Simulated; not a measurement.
# LaCsNb2O7, PBE: a self-consistent calculation at fixed positions

Program: an electronic-structure code (development build), plane waves with its own PAW datasets. The cell is strained, with displaced atoms. It was generated, and needn't be a real material.

## Input

Lengths are in Å, energies in eV and positions fractional. Keys for the starting density, mixing and convergence are left out.

```yaml
crystal:
  lattice:
    - [3.922612, -0.001569, -0.030365]
    - [-0.001569, 3.905786, -0.01512]
    - [-0.086712, -0.043178, 11.325381]
  atoms:
    - { symbol: La, position: [0.981099, 0.989218, 0.005724] }
    - { symbol: Cs, position: [0.021062, 0.007174, 0.491656] }
    - { symbol: Nb, position: [0.481086, 0.490064, 0.198233] }
    - { symbol: Nb, position: [0.477415, 0.50284, 0.800826] }
    - { symbol: O, position: [0.999006, 0.493004, 0.158964] }
    - { symbol: O, position: [0.507913, 0.996771, 0.174435] }
    - { symbol: O, position: [0.98175, 0.493751, 0.834655] }
    - { symbol: O, position: [0.501475, 0.984367, 0.833592] }
    - { symbol: O, position: [0.485776, 0.501667, 0.361888] }
    - { symbol: O, position: [0.512537, 0.520115, 0.640967] }
    - { symbol: O, position: [0.505987, 0.476681, 0.996498] }
kpoints:
  mp_grid: { grid: [5, 5, 2], shift: [0.5, 0.0, 0.5] }
magnetization:
  spin_polarized: false
scf:
  occupations: { method: fermi_dirac }
  lower_state_search: "off"
hamiltonian:
  pseudopotentials: { kind: paw }
  xc: pbe
basis:
  ecutwfc: 420
```

## Result

- Free energy: -25010.9953 eV per cell, -2273.7268 eV per atom (its zero depends on the PAW datasets)
- Energy extrapolated to zero smearing: -25010.9953 eV per cell
- Valence electrons: 88
- k-points at the start of the run: 25
- Spin: not polarised

Electrons near each atom are the smooth valence density's integral over a sphere (radii in Å: La 1.40, Cs 1.40, Nb 1.40, O 0.95). The spheres may overlap, only waves up to 11 Å⁻¹ are summed, and the values aren't ionic charges.

| Atom | Electrons |
|---|---|
| La 1 | 8.10 |
| Cs 2 | 6.70 |
| Nb 3 | 12.11 |
| Nb 4 | 12.19 |
| O 5 | 5.79 |
| O 6 | 5.79 |
| O 7 | 5.77 |
| O 8 | 5.78 |
| O 9 | 5.64 |
| O 10 | 5.67 |
| O 11 | 5.68 |

Long-wave Fourier components of the smooth valence density, as the integral over the cell of the density times exp(-iG·r), in electrons:

| h k l | d, Å | Re | Im |
|---|---|---|---|
| 0 0 1 | 11.324 | 19.7 | -0.54 |
| 0 0 2 | 5.662 | -9.77 | 0.42 |
| 1 0 0 | 3.922 | -21.9 | -1.02 |
| 0 1 0 | 3.906 | -21.9 | -0.04 |
| 0 0 3 | 3.775 | -18.3 | -1.16 |
| 1 0 -1 | 3.724 | -1.28 | 1.59 |
| 0 1 -1 | 3.701 | -1.56 | 0.18 |
| 1 0 1 | 3.689 | -2.86 | 0.83 |
| 0 1 1 | 3.683 | -4.39 | -1.51 |
| 1 0 -2 | 3.248 | 16.5 | 1.88 |
| 0 1 -2 | 3.227 | 15.5 | -0.80 |
| 0 1 2 | 3.204 | 15.2 | -0.30 |
| 1 0 2 | 3.201 | 17.5 | 0.74 |
| 0 0 4 | 2.831 | -2.90 | 0.65 |

This state isn't known to be the ground state.
